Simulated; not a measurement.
# Mo, a composed functional: a self-consistent calculation at fixed positions

Program: an electronic-structure code (development build), plane waves with its own PAW datasets. The system is an isolated atom, molecule or cluster in a periodic box.

## Input

Lengths are in Å, energies in eV and positions fractional. Keys for the starting density, mixing and convergence are left out.

```yaml
crystal:
  lattice:
    - [11.537807, 0.0, 0.0]
    - [0.0, 11.144877, 0.0]
    - [0.0, 0.0, 11.001222]
  atoms:
    - { symbol: Mo, position: [0.5, 0.5, 0.5], spin: 6.0 }
kpoints:
  mp_grid: { grid: [1, 1, 1], shift: [0.0, 0.0, 0.0] }
magnetization:
  spin_polarized: true
scf:
  occupations: { method: fermi_dirac }
hamiltonian:
  pseudopotentials: { kind: paw }
  xc: { exchange: r2scan, correlation: pbesol }
basis:
  ecutwfc: 500
```

## Result

- Free energy: -4969.1474 eV per cell, -4969.1474 eV per atom (its zero depends on the PAW datasets)
- Energy extrapolated to zero smearing: -4969.1474 eV per cell
- Valence electrons: 14
- k-points at the start of the run: 1
- Spin: collinear
- Total spin moment of the cell: about 6.0 μB

Electrons near each atom are the smooth valence density's integral over a sphere (radii in Å: Mo 1.40). The spheres may overlap, only waves up to 11 Å⁻¹ are summed, and the values aren't ionic charges. The spin moments are the program's own, from other spheres that don't overlap.

| Atom | Electrons | Spin moment, μB |
|---|---|---|
| Mo 1 | 12.27 | 6.00 |

Long-wave Fourier components of the smooth valence density, as its integral over the cell times exp(-iG·r), in electrons:

| h k l | d, Å | Re | Im |
|---|---|---|---|
| 1 0 0 | 11.538 | -13.3 | 0.00 |
| 0 1 0 | 11.145 | -13.3 | 0.00 |
| 0 0 1 | 11.001 | -13.3 | 0.00 |
| 1 1 0 | 8.016 | 12.7 | 0.00 |
| 1 -1 0 | 8.016 | 12.7 | 0.00 |
| 1 0 1 | 7.962 | 12.7 | 0.00 |
| 1 0 -1 | 7.962 | 12.7 | 0.00 |
| 0 1 1 | 7.829 | 12.6 | 0.00 |
| 0 1 -1 | 7.829 | 12.6 | 0.00 |
| 1 1 1 | 6.479 | -12.1 | 0.00 |
| 1 1 -1 | 6.479 | -12.1 | 0.00 |
| 1 -1 1 | 6.479 | -12.1 | 0.00 |
| 1 -1 -1 | 6.479 | -12.1 | 0.00 |
| 2 0 0 | 5.769 | 11.7 | 0.00 |

This state isn't known to be the ground state.
